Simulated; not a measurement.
# Zn2CaSb2, PBE: a self-consistent calculation at fixed positions

Program: an electronic-structure code (development build), plane waves with its own PAW datasets. The cell is disordered. It was generated, and needn't be a real material.

## Input

Lengths are in Å, energies in eV and positions fractional. Keys for the starting density, mixing and convergence are left out.

```yaml
crystal:
  lattice:
    - [4.892583, 0.019599, -0.635525]
    - [-0.112333, 4.858072, 0.391274]
    - [0.635613, -0.447362, 5.780159]
  atoms:
    - { symbol: Zn, position: [0.257108, 0.66421, 0.126434] }
    - { symbol: Zn, position: [0.750264, 0.821537, 0.9768] }
    - { symbol: Ca, position: [0.559175, 0.169662, 0.391531] }
    - { symbol: Sb, position: [0.170504, 0.195264, 0.830931] }
    - { symbol: Sb, position: [0.973087, 0.677907, 0.54636] }
kpoints:
  mp_grid: { grid: [4, 4, 3], shift: [0.5, 0.5, 0.5] }
magnetization:
  spin_polarized: false
scf:
  occupations: { method: fermi_dirac, width: 0.018 }
  lower_state_search: "off"
hamiltonian:
  pseudopotentials: { kind: paw }
  xc: pbe
basis:
  ecutwfc: 420
```

## Result

- Free energy: -21424.5403 eV per cell, -4284.9081 eV per atom (its zero depends on the PAW datasets)
- Energy extrapolated to zero smearing: -21424.5389 eV per cell
- Valence electrons: 64
- k-points at the start of the run: 24
- Spin: not polarised

Electrons near each atom are the smooth valence density's integral over a sphere (radii in Å: Zn 1.40, Ca 1.40, Sb 1.40). The spheres may overlap, only waves up to 11 Å⁻¹ are summed, and the values aren't ionic charges.

| Atom | Electrons |
|---|---|
| Zn 1 | 11.11 |
| Zn 2 | 11.05 |
| Ca 3 | 8.36 |
| Sb 4 | 13.03 |
| Sb 5 | 13.07 |

Long-wave Fourier components of the smooth valence density, as its integral over the cell times exp(-iG·r), in electrons:

| h k l | d, Å | Re | Im |
|---|---|---|---|
| 0 0 1 | 5.831 | 5.81 | 3.57 |
| 1 0 0 | 4.931 | 10.0 | -5.74 |
| 0 1 0 | 4.873 | 1.61 | 11.0 |
| 1 0 -1 | 3.803 | -4.01 | -16.8 |
| 0 1 1 | 3.739 | 11.1 | 8.41 |
| 0 1 -1 | 3.739 | -2.55 | 0.82 |
| 1 0 1 | 3.729 | -2.05 | 6.12 |
| 1 -1 0 | 3.518 | 2.88 | -3.05 |
| 1 1 0 | 3.416 | -13.2 | 14.9 |
| 1 -1 -1 | 3.031 | 10.8 | 2.80 |
| 1 -1 1 | 2.993 | 14.3 | 34.2 |
| 1 1 -1 | 2.966 | -9.03 | 4.52 |
| 1 1 1 | 2.930 | 9.64 | -20.0 |
| 0 0 2 | 2.916 | 11.6 | 1.92 |

This state isn't known to be the ground state.
